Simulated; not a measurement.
# In4O6, r2SCAN: a self-consistent calculation at fixed positions

Program: an electronic-structure code (development build), plane waves with its own PAW datasets. The cell is a known structure type with other elements put in, at an estimated volume. It was generated, and needn't be a real material.

## Input

Lengths are in Å, energies in eV and positions fractional. Keys for the starting density, mixing and convergence are left out.

```yaml
crystal:
  lattice:
    - [5.124844, 0.0, 0.0]
    - [0.0, 5.124844, 0.0]
    - [0.0, 0.0, 5.124844]
  atoms:
    - { symbol: In, position: [0.5, 0.5, 0.5] }
    - { symbol: In, position: [0.5, 0.0, 0.0] }
    - { symbol: In, position: [0.0, 0.0, 0.5] }
    - { symbol: In, position: [0.0, 0.5, 0.0] }
    - { symbol: O, position: [0.25, 0.75, 0.75] }
    - { symbol: O, position: [0.25, 0.75, 0.25] }
    - { symbol: O, position: [0.75, 0.25, 0.75] }
    - { symbol: O, position: [0.25, 0.25, 0.75] }
    - { symbol: O, position: [0.75, 0.25, 0.25] }
    - { symbol: O, position: [0.75, 0.75, 0.25] }
kpoints:
  mp_grid: { grid: [4, 4, 4], shift: [0.5, 0.5, 0.5] }
magnetization:
  spin_polarized: false
scf:
  occupations: { method: fermi_dirac, width: 0.0242 }
  lower_state_search: "off"
hamiltonian:
  pseudopotentials: { kind: paw }
  xc: r2scan
basis:
  ecutwfc: 500
```

## Result

- Free energy: -25857.0450 eV per cell, -2585.7045 eV per atom (its zero depends on the PAW datasets)
- Energy extrapolated to zero smearing: -25857.0450 eV per cell
- Valence electrons: 88
- k-points at the start of the run: 4
- Spin: not polarised

Electrons near each atom are the smooth valence density's integral over a sphere (radii in Å: In 1.40, O 0.95). The spheres may overlap, only waves up to 11 Å⁻¹ are summed, and the values aren't ionic charges.

| Atom | Electrons |
|---|---|
| In 1 | 11.47 |
| In 2 | 11.47 |
| In 3 | 11.47 |
| In 4 | 11.47 |
| O 5 | 5.69 |
| O 6 | 5.69 |
| O 7 | 5.69 |
| O 8 | 5.69 |
| O 9 | 5.69 |
| O 10 | 5.69 |

Long-wave Fourier components of the smooth valence density, as its integral over the cell times exp(-iG·r), in electrons:

| h k l | d, Å | Re | Im |
|---|---|---|---|
| 0 1 1 | 3.624 | 10.3 | 0.00 |
| 0 1 -1 | 3.624 | -10.3 | 0.00 |
| 1 0 1 | 3.624 | 10.3 | 0.00 |
| 1 0 -1 | 3.624 | -10.3 | 0.00 |
| 1 1 0 | 3.624 | 10.3 | 0.00 |
| 1 -1 0 | 3.624 | -10.3 | 0.00 |
| 1 1 1 | 2.959 | -29.7 | 0.00 |
| 1 1 -1 | 2.959 | -29.7 | 0.00 |
| 1 -1 1 | 2.959 | -29.7 | 0.00 |
| 1 -1 -1 | 2.959 | -29.7 | 0.00 |
| 0 0 2 | 2.562 | 2.00 | 0.00 |
| 0 2 0 | 2.562 | 2.00 | 0.00 |
| 2 0 0 | 2.562 | 2.00 | 0.00 |
| 1 1 2 | 2.092 | -6.43 | 0.00 |

This state isn't known to be the ground state.
